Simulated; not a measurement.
# Tl2Ca4Cl2O5, PBE: a self-consistent calculation at fixed positions

Program: an electronic-structure code (development build), plane waves with its own PAW datasets. The cell is a crystal's, with a point defect. It was generated, and needn't be a real material.

## Input

Lengths are in Å, energies in eV and positions fractional. Keys for the starting density, mixing and convergence are left out.

```yaml
crystal:
  lattice:
    - [3.935634, -0.018315, -0.111181]
    - [-1.983678, 3.417626, -0.037915]
    - [-0.533382, -0.517982, 18.684373]
  atoms:
    - { symbol: Tl, position: [0.659672, 0.325504, 0.750751] }
    - { symbol: Tl, position: [0.328311, 0.667271, 0.250761] }
    - { symbol: Ca, position: [0.337382, 0.67719, 0.606679] }
    - { symbol: Ca, position: [0.670805, 0.339785, 0.108797] }
    - { symbol: Ca, position: [0.334224, 0.667489, 0.892971] }
    - { symbol: Ca, position: [0.657361, 0.328039, 0.391443] }
    - { symbol: Cl, position: [0.998357, 0.008009, 0.501107] }
    - { symbol: Cl, position: [0.010058, 0.004283, 0.998781] }
    - { symbol: O, position: [0.676107, 0.34267, 0.637331] }
    - { symbol: O, position: [0.324397, 0.671516, 0.136965] }
    - { symbol: O, position: [0.341235, 0.67064, 0.363752] }
    - { symbol: O, position: [0.337697, 0.671082, 0.750861] }
    - { symbol: O, position: [0.661156, 0.32002, 0.251337] }
kpoints:
  mp_grid: { grid: [5, 5, 1], shift: [0.0, 0.5, 0.0] }
magnetization:
  spin_polarized: false
scf:
  occupations: { method: fermi_dirac }
  lower_state_search: "off"
hamiltonian:
  pseudopotentials: { kind: paw }
  xc: pbe
basis:
  ecutwfc: 420
```

## Result

- Free energy: -35163.7497 eV per cell, -2704.9038 eV per atom (its zero depends on the PAW datasets)
- Energy extrapolated to zero smearing: -35163.7271 eV per cell
- Valence electrons: 110
- k-points at the start of the run: 13
- Spin: not polarised

Electrons near each atom are the smooth valence density's integral over a sphere (radii in Å: Tl 1.40, Ca 1.40, Cl 1.28, O 0.95). The spheres may overlap, only waves up to 11 Å⁻¹ are summed, and the values aren't ionic charges.

| Atom | Electrons |
|---|---|
| Tl 1 | 11.39 |
| Tl 2 | 11.45 |
| Ca 3 | 8.50 |
| Ca 4 | 8.52 |
| Ca 5 | 8.36 |
| Ca 6 | 8.51 |
| Cl 7 | 6.25 |
| Cl 8 | 6.24 |
| O 9 | 5.65 |
| O 10 | 5.65 |
| O 11 | 5.65 |
| O 12 | 5.58 |
| O 13 | 5.61 |

Long-wave Fourier components of the smooth valence density, as its integral over the cell times exp(-iG·r), in electrons:

| h k l | d, Å | Re | Im |
|---|---|---|---|
| 0 0 1 | 18.640 | -4.00 | -4.56 |
| 0 0 2 | 9.320 | -17.5 | -5.44 |
| 0 0 3 | 6.213 | 4.68 | -2.72 |
| 0 0 4 | 4.660 | -2.13 | 0.91 |
| 0 0 5 | 3.728 | 2.24 | 5.63 |
| 1 -1 0 | 3.421 | -25.1 | 3.78 |
| 0 1 0 | 3.404 | -23.1 | 3.99 |
| 1 0 0 | 3.387 | -24.6 | -4.47 |
| 0 1 -1 | 3.382 | 0.03 | 0.81 |
| 1 0 -1 | 3.378 | 3.82 | -4.73 |
| 1 -1 -1 | 3.378 | 0.22 | -0.08 |
| 1 -1 1 | 3.352 | 2.55 | 4.44 |
| 0 1 1 | 3.317 | 2.24 | 4.56 |
| 1 0 1 | 3.288 | 0.51 | -1.38 |

This state isn't known to be the ground state.
